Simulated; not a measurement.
# RbCsF8Au2, PBE: a self-consistent calculation at fixed positions

Program: an electronic-structure code (development build), plane waves with its own PAW datasets. The cell is a crystal's, with a point defect. It was generated, and needn't be a real material.

## Input

Lengths are in Å, energies in eV and positions fractional. Keys for the starting density, mixing and convergence are left out.

```yaml
crystal:
  lattice:
    - [0.040743, 6.279478, 0.095404]
    - [6.401186, 0.040743, -0.024447]
    - [3.244402, 3.068643, -5.982051]
  atoms:
    - { symbol: Rb, position: [0.265663, 0.250649, 0.496513] }
    - { symbol: Cs, position: [0.766892, 0.750813, 0.506056] }
    - { symbol: F, position: [0.780156, 0.265855, 0.769627] }
    - { symbol: F, position: [0.328703, 0.49096, 0.750043] }
    - { symbol: F, position: [0.456335, 0.962943, 0.767286] }
    - { symbol: F, position: [0.930674, 0.782215, 0.761759] }
    - { symbol: F, position: [0.739185, 0.538259, 0.229227] }
    - { symbol: F, position: [0.223445, 0.697914, 0.249536] }
    - { symbol: F, position: [0.023192, 0.232585, 0.220965] }
    - { symbol: F, position: [0.562008, 0.059673, 0.231661] }
    - { symbol: Au, position: [0.494135, 0.002079, 0.003044] }
    - { symbol: Au, position: [0.990466, 0.539755, 0.967485] }
kpoints:
  mp_grid: { grid: [3, 3, 3], shift: [0.0, 0.5, 0.0] }
magnetization:
  spin_polarized: false
scf:
  occupations: { method: fermi_dirac }
hamiltonian:
  pseudopotentials: { kind: paw }
  xc: pbe
total_charge: -2
basis:
  ecutwfc: 420
```

## Result

- Free energy: -41692.3070 eV per cell, -3474.3589 eV per atom (its zero depends on the PAW datasets)
- Energy extrapolated to zero smearing: -41692.1754 eV per cell
- Valence electrons: 114
- k-points at the start of the run: 14
- Spin: not polarised

Electrons near each atom are the smooth valence density's integral over a sphere (radii in Å: Rb 1.40, Cs 1.40, F 0.96, Au 1.40). The spheres may overlap, only waves up to 11 Å⁻¹ are summed, and the values aren't ionic charges.

| Atom | Electrons |
|---|---|
| Rb 1 | 7.50 |
| Cs 2 | 6.81 |
| F 3 | 6.71 |
| F 4 | 6.67 |
| F 5 | 6.72 |
| F 6 | 6.84 |
| F 7 | 6.73 |
| F 8 | 6.69 |
| F 9 | 6.68 |
| F 10 | 6.69 |
| Au 11 | 17.99 |
| Au 12 | 18.30 |

Long-wave Fourier components of the smooth valence density, as its integral over the cell times exp(-iG·r), in electrons:

| h k l | d, Å | Re | Im |
|---|---|---|---|
| 0 0 1 | 6.015 | 23.9 | 3.15 |
| 0 1 1 | 5.670 | -1.74 | 1.36 |
| 1 0 0 | 5.636 | -1.28 | 3.12 |
| 0 1 0 | 5.632 | -0.70 | 3.09 |
| 1 0 1 | 5.497 | -0.64 | 2.89 |
| 1 1 1 | 4.511 | -31.4 | -1.08 |
| 1 -1 0 | 4.453 | -32.5 | -4.43 |
| 1 1 0 | 3.637 | -34.5 | 4.92 |
| 1 -1 -1 | 3.626 | -37.7 | -4.85 |
| 1 1 2 | 3.581 | -39.4 | -2.50 |
| 1 -1 1 | 3.533 | -34.4 | -2.59 |
| 1 0 -1 | 3.427 | 0.51 | 2.87 |
| 0 1 2 | 3.411 | -0.04 | -2.87 |
| 0 1 -1 | 3.386 | 4.00 | 3.65 |

This state isn't known to be the ground state.
